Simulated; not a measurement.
# Na3SO4F, PBE: a self-consistent calculation at fixed positions

Program: an electronic-structure code (development build), plane waves with its own PAW datasets. The cell is strained, with displaced atoms. It was generated, and needn't be a real material.

## Input

Lengths are in Å, energies in eV and positions fractional. Keys for the starting density, mixing and convergence are left out.

```yaml
crystal:
  lattice:
    - [4.804103, -0.006046, -0.106033]
    - [-0.156947, 4.902641, -0.084688]
    - [-0.256633, -0.246771, 4.80085]
  atoms:
    - { symbol: Na, position: [0.492319, 0.503155, 0.994097] }
    - { symbol: Na, position: [0.998138, 0.508723, 0.506343] }
    - { symbol: Na, position: [0.497675, 0.011465, 0.500516] }
    - { symbol: S, position: [0.49784, 0.494249, 0.497157] }
    - { symbol: O, position: [0.311744, 0.304237, 0.312887] }
    - { symbol: O, position: [0.673484, 0.670706, 0.331673] }
    - { symbol: O, position: [0.327792, 0.674415, 0.672246] }
    - { symbol: O, position: [0.665898, 0.316885, 0.667533] }
    - { symbol: F, position: [0.9925, 0.99854, 0.998436] }
kpoints:
  mp_grid: { grid: [4, 4, 4], shift: [0.5, 0.0, 0.5] }
magnetization:
  spin_polarized: false
scf:
  occupations: { method: fermi_dirac }
  lower_state_search: "off"
hamiltonian:
  pseudopotentials: { kind: paw }
  xc: pbe
basis:
  ecutwfc: 420
```

## Result

- Free energy: -8436.3609 eV per cell, -937.3734 eV per atom (its zero depends on the PAW datasets)
- Energy extrapolated to zero smearing: -8436.3609 eV per cell
- Valence electrons: 64
- k-points at the start of the run: 32
- Spin: not polarised

Electrons near each atom are the smooth valence density's integral over a sphere (radii in Å: Na 1.40, S 1.32, O 0.95, F 0.96). The spheres may overlap, only waves up to 11 Å⁻¹ are summed, and the values aren't ionic charges.

| Atom | Electrons |
|---|---|
| Na 1 | 9.45 |
| Na 2 | 9.53 |
| Na 3 | 9.65 |
| S 4 | 10.51 |
| O 5 | 6.02 |
| O 6 | 6.02 |
| O 7 | 6.04 |
| O 8 | 6.09 |
| F 9 | 6.63 |

Long-wave Fourier components of the smooth valence density, as its integral over the cell times exp(-iG·r), in electrons:

| h k l | d, Å | Re | Im |
|---|---|---|---|
| 0 1 0 | 4.891 | -14.2 | -0.53 |
| 0 0 1 | 4.789 | -15.0 | 0.39 |
| 1 0 0 | 4.788 | -14.8 | -0.43 |
| 0 1 -1 | 3.547 | 6.33 | 0.84 |
| 1 0 -1 | 3.526 | 6.36 | -0.05 |
| 1 -1 0 | 3.489 | 6.06 | -0.71 |
| 1 1 0 | 3.358 | 5.08 | 1.05 |
| 0 1 1 | 3.309 | 4.93 | -0.30 |
| 1 0 1 | 3.262 | 5.39 | -0.80 |
| 1 1 -1 | 2.892 | 22.1 | -12.7 |
| 1 -1 -1 | 2.829 | 21.8 | 14.1 |
| 1 -1 1 | 2.810 | 21.1 | -10.3 |
| 1 1 1 | 2.626 | 19.8 | 12.2 |
| 0 2 0 | 2.446 | 14.6 | -2.59 |

This state isn't known to be the ground state.
